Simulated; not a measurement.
# Pt4Ca2, a composed functional: a self-consistent calculation at fixed positions

Program: an electronic-structure code (development build), plane waves with its own PAW datasets. The cell is a known structure type with other elements put in, at an estimated volume. It was generated, and needn't be a real material.

## Input

Lengths are in Å, energies in eV and positions fractional. Keys for the starting density, mixing and convergence are left out.

```yaml
crystal:
  lattice:
    - [0.0, 3.789385, 3.789385]
    - [3.789385, 0.0, 3.789385]
    - [3.789385, 3.789385, 0.0]
  atoms:
    - { symbol: Pt, position: [0.625, 0.625, 0.625] }
    - { symbol: Pt, position: [0.125, 0.625, 0.625] }
    - { symbol: Pt, position: [0.625, 0.625, 0.125] }
    - { symbol: Pt, position: [0.625, 0.125, 0.625] }
    - { symbol: Ca, position: [0.0, 0.0, 0.0] }
    - { symbol: Ca, position: [0.25, 0.25, 0.25] }
kpoints:
  mp_grid: { grid: [3, 3, 3], shift: [0, 0, 0] }
magnetization:
  spin_polarized: false
scf:
  occupations: { method: fermi_dirac }
hamiltonian:
  pseudopotentials: { kind: paw }
  xc:
    exchange: pbe
    correlation: pbe
    exx: { coeff: 0.143, omega: 0.245 }
basis:
  ecutwfc: 420
```

## Result

The hybrid ran on the mesh above. Its free energy and density were then corrected to a 4×4×4 mesh, by adding the change that a PBE run showed between the two meshes.

- Free energy: -53737.5181 eV per cell, -8956.2530 eV per atom (its zero depends on the PAW datasets)
- Valence electrons: 92
- k-points at the start of the run: 4
- Spin: not polarised

Electrons near each atom are the smooth valence density's integral over a sphere (radii in Å: Pt 1.40, Ca 1.40). The spheres may overlap, only waves up to 11 Å⁻¹ are summed, and the values aren't ionic charges.

| Atom | Electrons |
|---|---|
| Pt 1 | 17.18 |
| Pt 2 | 17.18 |
| Pt 3 | 17.18 |
| Pt 4 | 17.18 |
| Ca 5 | 8.54 |
| Ca 6 | 8.54 |

Long-wave Fourier components of the smooth valence density, as its integral over the cell times exp(-iG·r), in electrons:

| h k l | d, Å | Re | Im |
|---|---|---|---|
| 0 1 0 | 4.376 | -12.7 | 12.7 |
| 1 0 0 | 4.376 | -12.7 | 12.7 |
| 1 1 1 | 4.376 | -12.7 | -12.7 |
| 0 0 1 | 4.376 | -12.7 | 12.7 |
| 1 2 1 | 2.679 | 9.97 | 0.00 |
| 2 1 1 | 2.679 | 9.97 | 0.00 |
| 1 1 2 | 2.679 | 9.97 | 0.00 |
| 1 -1 0 | 2.679 | 9.97 | 0.00 |
| 0 1 -1 | 2.679 | 9.97 | 0.00 |
| 1 0 -1 | 2.679 | 9.97 | 0.00 |
| 0 2 1 | 2.285 | 15.5 | 15.5 |
| 1 2 2 | 2.285 | 15.5 | -15.5 |
| 2 0 1 | 2.285 | 15.5 | 15.5 |
| 2 1 2 | 2.285 | 15.5 | -15.5 |

This state isn't known to be the ground state.
